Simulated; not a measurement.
# RbN2Cl2, PBE0: a self-consistent calculation at fixed positions

Program: an electronic-structure code (development build), plane waves with its own PAW datasets. The cell is a known structure type with other elements put in, at an estimated volume. It was generated, and needn't be a real material.

## Input

Lengths are in Å, energies in eV and positions fractional. Keys for the starting density, mixing and convergence are left out.

```yaml
crystal:
  lattice:
    - [4.431996, 4.492019, 0.0]
    - [4.431996, -4.492019, 0.0]
    - [0.0, 0.0, -4.2914]
  atoms:
    - { symbol: Rb, position: [0.0, 0.0, 0.0] }
    - { symbol: "N", position: [0.25, 0.75, 0.0] }
    - { symbol: "N", position: [0.75, 0.25, 0.0] }
    - { symbol: Cl, position: [0.226, 0.226, 0.5] }
    - { symbol: Cl, position: [0.774, 0.774, 0.5] }
kpoints:
  mp_grid: { grid: [2, 2, 3], shift: [0, 0, 0] }
magnetization:
  spin_polarized: false
scf:
  occupations: { method: fermi_dirac }
hamiltonian:
  pseudopotentials: { kind: paw }
  xc: pbe0
basis:
  ecutwfc: 420
```

## Result

The hybrid ran on the mesh above. Its free energy and density were then corrected to a 3×3×4 mesh, by adding the change that a PBE run showed between the two meshes.

- Free energy: -6180.5513 eV per cell, -1236.1103 eV per atom (its zero depends on the PAW datasets)
- Valence electrons: 33
- k-points at the start of the run: 6
- Spin: not polarised

Electrons near each atom are the smooth valence density's integral over a sphere (radii in Å: Rb 1.40, N 1.02, Cl 1.28). The spheres may overlap, only waves up to 11 Å⁻¹ are summed, and the values aren't ionic charges.

| Atom | Electrons |
|---|---|
| Rb 1 | 7.65 |
| N 2 | 4.03 |
| N 3 | 4.03 |
| Cl 4 | 6.04 |
| Cl 5 | 6.04 |

Long-wave Fourier components of the smooth valence density, as its integral over the cell times exp(-iG·r), in electrons:

| h k l | d, Å | Re | Im |
|---|---|---|---|
| 0 1 0 | 6.310 | 8.98 | 0.00 |
| 1 0 0 | 6.310 | 8.98 | 0.00 |
| 1 -1 0 | 4.492 | 8.55 | 0.00 |
| 1 1 0 | 4.432 | 4.12 | 0.00 |
| 0 0 1 | 4.291 | 3.63 | 0.00 |
| 0 1 1 | 3.549 | 3.70 | 0.00 |
| 0 1 -1 | 3.549 | 3.70 | 0.00 |
| 1 0 1 | 3.549 | 3.70 | 0.00 |
| 1 0 -1 | 3.549 | 3.70 | 0.00 |
| 0 2 0 | 3.155 | -9.12 | 0.00 |
| 2 0 0 | 3.155 | -9.12 | 0.00 |
| 1 -1 1 | 3.103 | -9.35 | 0.00 |
| 1 -1 -1 | 3.103 | -9.35 | 0.00 |
| 1 1 1 | 3.083 | 17.5 | 0.00 |

This state isn't known to be the ground state.
